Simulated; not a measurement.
# Zn4S4, BLYP: a self-consistent calculation at fixed positions

Program: an electronic-structure code (development build), plane waves with its own PAW datasets. The cell is a known structure type with other elements put in, then strained and with its atoms displaced. It was generated, and needn't be a real material.

## Input

Lengths are in Å, energies in eV and positions fractional. Keys for the starting density, mixing and convergence are left out.

```yaml
crystal:
  lattice:
    - [-3.452369, 3.494495, 3.04935]
    - [3.460994, -3.47551, 3.03748]
    - [3.467109, 3.49025, -3.027598]
  atoms:
    - { symbol: Zn, position: [0.250716, 0.242584, 0.010081] }
    - { symbol: Zn, position: [0.748738, 0.752849, 0.00585] }
    - { symbol: Zn, position: [0.761595, 0.260335, 0.494445] }
    - { symbol: Zn, position: [0.250866, 0.746685, 0.512845] }
    - { symbol: S, position: [0.669587, 0.171458, 0.85449] }
    - { symbol: S, position: [0.179239, 0.32975, 0.499595] }
    - { symbol: S, position: [0.308867, 0.819232, 0.132819] }
    - { symbol: S, position: [0.830774, 0.67812, 0.501282] }
kpoints:
  mp_grid: { grid: [4, 4, 4], shift: [0.0, 0.5, 0.0] }
magnetization:
  spin_polarized: false
scf:
  occupations: { method: fermi_dirac }
  lower_state_search: "off"
hamiltonian:
  pseudopotentials: { kind: paw }
  xc: blyp
total_charge: -1
basis:
  ecutwfc: 420
```

## Result

- Free energy: -16933.7634 eV per cell, -2116.7204 eV per atom (its zero depends on the PAW datasets)
- Energy extrapolated to zero smearing: -16933.7150 eV per cell
- Valence electrons: 73
- k-points at the start of the run: 32
- Spin: not polarised

Electrons near each atom are the smooth valence density's integral over a sphere (radii in Å: Zn 1.40, S 1.32). The spheres may overlap, only waves up to 11 Å⁻¹ are summed, and the values aren't ionic charges.

| Atom | Electrons |
|---|---|
| Zn 1 | 10.84 |
| Zn 2 | 10.84 |
| Zn 3 | 11.59 |
| Zn 4 | 11.70 |
| S 5 | 5.39 |
| S 6 | 5.47 |
| S 7 | 5.35 |
| S 8 | 5.47 |

Long-wave Fourier components of the smooth valence density, as its integral over the cell times exp(-iG·r), in electrons:

| h k l | d, Å | Re | Im |
|---|---|---|---|
| 0 0 1 | 4.929 | -3.30 | -0.30 |
| 1 -1 0 | 4.908 | -3.86 | -0.29 |
| 1 0 0 | 4.603 | 0.86 | -0.40 |
| 0 1 0 | 4.579 | -0.31 | 0.24 |
| 0 1 -1 | 4.575 | 3.48 | 0.00 |
| 1 0 -1 | 4.566 | -1.95 | 0.26 |
| 1 -1 1 | 3.492 | 27.9 | -2.16 |
| 1 -1 -1 | 3.464 | 28.1 | 0.81 |
| 1 1 -1 | 3.043 | -22.6 | -0.46 |
| 1 0 1 | 2.787 | -6.60 | -0.42 |
| 2 -1 0 | 2.776 | 5.35 | 0.06 |
| 0 1 1 | 2.774 | 6.68 | 0.26 |
| 0 1 -2 | 2.772 | -8.22 | 0.32 |
| 1 -2 1 | 2.767 | 5.89 | 0.09 |

This state isn't known to be the ground state.
